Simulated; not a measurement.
# Be4Pt4P3As, PBE: a self-consistent calculation at fixed positions

Program: an electronic-structure code (development build), plane waves with its own PAW datasets. The cell is a crystal's, with a point defect. It was generated, and needn't be a real material.

## Input

Lengths are in Å, energies in eV and positions fractional. Keys for the starting density, mixing and convergence are left out.

```yaml
crystal:
  lattice:
    - [7.685281, -0.002142, -0.000126]
    - [-0.001071, 3.826914, 0.00269]
    - [-0.000105, 0.004486, 6.421803]
  atoms:
    - { symbol: Be, position: [0.004076, 0.01171, 0.990925] }
    - { symbol: Be, position: [0.507731, 0.000933, 0.999007] }
    - { symbol: Be, position: [0.250147, 0.503016, 0.005277] }
    - { symbol: Be, position: [0.747747, 0.507097, 0.001192] }
    - { symbol: Pt, position: [0.248465, 0.000836, 0.660336] }
    - { symbol: Pt, position: [0.749099, 0.986373, 0.657567] }
    - { symbol: Pt, position: [0.003253, 0.495469, 0.335823] }
    - { symbol: Pt, position: [0.499688, 0.497284, 0.337491] }
    - { symbol: P, position: [0.25017, 0.005445, 0.220107] }
    - { symbol: P, position: [0.743928, 0.983711, 0.214869] }
    - { symbol: As, position: [0.99758, 0.502466, 0.781622] }
    - { symbol: P, position: [0.49689, 0.497374, 0.781944] }
kpoints:
  mp_grid: { grid: [3, 5, 3], shift: [0.5, 0.5, 0.0] }
magnetization:
  spin_polarized: false
scf:
  occupations: { method: fermi_dirac, width: 0.0963 }
  lower_state_search: "off"
hamiltonian:
  pseudopotentials: { kind: paw }
  xc: pbe
basis:
  ecutwfc: 420
```

## Result

- Free energy: -57582.9977 eV per cell, -4798.5831 eV per atom (its zero depends on the PAW datasets)
- Energy extrapolated to zero smearing: -57582.8450 eV per cell
- Valence electrons: 110
- k-points at the start of the run: 23
- Spin: not polarised

Electrons near each atom are the smooth valence density's integral over a sphere (radii in Å: Be 1.31, Pt 1.40, P 1.39, As 1.40). The spheres may overlap, only waves up to 11 Å⁻¹ are summed, and the values aren't ionic charges.

| Atom | Electrons |
|---|---|
| Be 1 | 1.82 |
| Be 2 | 1.81 |
| Be 3 | 1.80 |
| Be 4 | 1.82 |
| Pt 5 | 16.70 |
| Pt 6 | 16.70 |
| Pt 7 | 16.68 |
| Pt 8 | 16.69 |
| P 9 | 4.45 |
| P 10 | 4.47 |
| As 11 | 14.15 |
| P 12 | 4.45 |

Long-wave Fourier components of the smooth valence density, as its integral over the cell times exp(-iG·r), in electrons:

| h k l | d, Å | Re | Im |
|---|---|---|---|
| 1 0 0 | 7.685 | 9.53 | -0.20 |
| 0 0 1 | 6.422 | -22.8 | 8.92 |
| 1 0 -1 | 4.928 | 2.18 | -9.10 |
| 1 0 1 | 4.928 | 1.54 | 9.36 |
| 2 0 0 | 3.843 | 8.83 | -0.81 |
| 0 1 0 | 3.827 | -8.89 | 0.76 |
| 1 -1 0 | 3.426 | -7.18 | 0.13 |
| 1 1 0 | 3.425 | -10.1 | 0.12 |
| 2 0 -1 | 3.297 | 2.83 | 23.7 |
| 2 0 1 | 3.297 | 1.59 | -23.0 |
| 0 1 1 | 3.289 | -3.42 | 23.3 |
| 0 1 -1 | 3.285 | -0.96 | -23.7 |
| 0 0 2 | 3.211 | -32.9 | 2.70 |
| 1 -1 -1 | 3.025 | -2.98 | 7.06 |

This state isn't known to be the ground state.
